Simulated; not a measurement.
# La2Rh2O2Te2, PBE: a self-consistent calculation at fixed positions

Program: an electronic-structure code (development build), plane waves with its own PAW datasets. The cell is a known structure type with other elements put in, then strained and with its atoms displaced. It was generated, and needn't be a real material.

## Input

Lengths are in Å, energies in eV and positions fractional. Keys for the starting density, mixing and convergence are left out.

```yaml
crystal:
  lattice:
    - [4.456054, 0.013578, 0.010122]
    - [0.013578, 4.480152, -0.003156]
    - [0.020263, -0.006318, 8.978356]
  atoms:
    - { symbol: La, position: [0.234993, 0.234204, 0.19137] }
    - { symbol: La, position: [0.761977, 0.746895, 0.832876] }
    - { symbol: Rh, position: [0.758251, 0.219442, 0.489326], spin: 1, spin_axis: [1.0, 0.0, 0.0] }
    - { symbol: Rh, position: [0.270945, 0.723633, 0.509237], spin: 1, spin_axis: [-0.5, 0.86602, 0.0] }
    - { symbol: O, position: [0.783516, 0.23618, 0.997922] }
    - { symbol: O, position: [0.255371, 0.755319, 0.008477] }
    - { symbol: Te, position: [0.246686, 0.267842, 0.640148] }
    - { symbol: Te, position: [0.791718, 0.731212, 0.372033] }
kpoints:
  mp_grid: { grid: [4, 4, 2], shift: [0.5, 0.5, 0.5] }
magnetization:
  noncollinear: true
  spin_orbit: false
scf:
  occupations: { method: fermi_dirac, width: 0.0311 }
hamiltonian:
  pseudopotentials: { kind: paw }
  xc: pbe
basis:
  ecutwfc: 420
```

## Result

- Free energy: -40406.8276 eV per cell, -5050.8535 eV per atom (its zero depends on the PAW datasets)
- Energy extrapolated to zero smearing: -40406.8193 eV per cell
- Valence electrons: 100
- k-points at the start of the run: 16
- Spin: spinor wavefunctions, with every site's spin moment under 0.01 μB

Electrons near each atom are the smooth valence density's integral over a sphere (radii in Å: La 1.40, Rh 1.40, O 0.95, Te 1.40). The spheres may overlap, only waves up to 11 Å⁻¹ are summed, and the values aren't ionic charges.

| Atom | Electrons |
|---|---|
| La 1 | 8.04 |
| La 2 | 8.03 |
| Rh 3 | 16.55 |
| Rh 4 | 16.60 |
| O 5 | 5.48 |
| O 6 | 5.47 |
| Te 7 | 14.38 |
| Te 8 | 14.46 |

Long-wave Fourier components of the smooth valence density, as its integral over the cell times exp(-iG·r), in electrons:

| h k l | d, Å | Re | Im |
|---|---|---|---|
| 0 0 1 | 8.978 | -31.8 | -0.26 |
| 0 0 2 | 4.489 | 27.2 | 1.31 |
| 0 1 0 | 4.480 | -1.29 | 0.09 |
| 1 0 0 | 4.456 | 4.44 | -0.45 |
| 0 1 -1 | 4.011 | -3.03 | 1.06 |
| 0 1 1 | 4.006 | 7.48 | -0.82 |
| 1 0 1 | 3.999 | 7.77 | -2.00 |
| 1 0 -1 | 3.984 | -7.49 | 2.46 |
| 0 1 -2 | 3.173 | 23.3 | 2.49 |
| 1 0 2 | 3.170 | -29.8 | 5.12 |
| 1 1 0 | 3.169 | 3.68 | 2.79 |
| 0 1 2 | 3.169 | -21.6 | 2.59 |
| 1 0 -2 | 3.155 | 28.3 | -0.16 |
| 1 -1 0 | 3.150 | -3.43 | 4.65 |

This state isn't known to be the ground state.
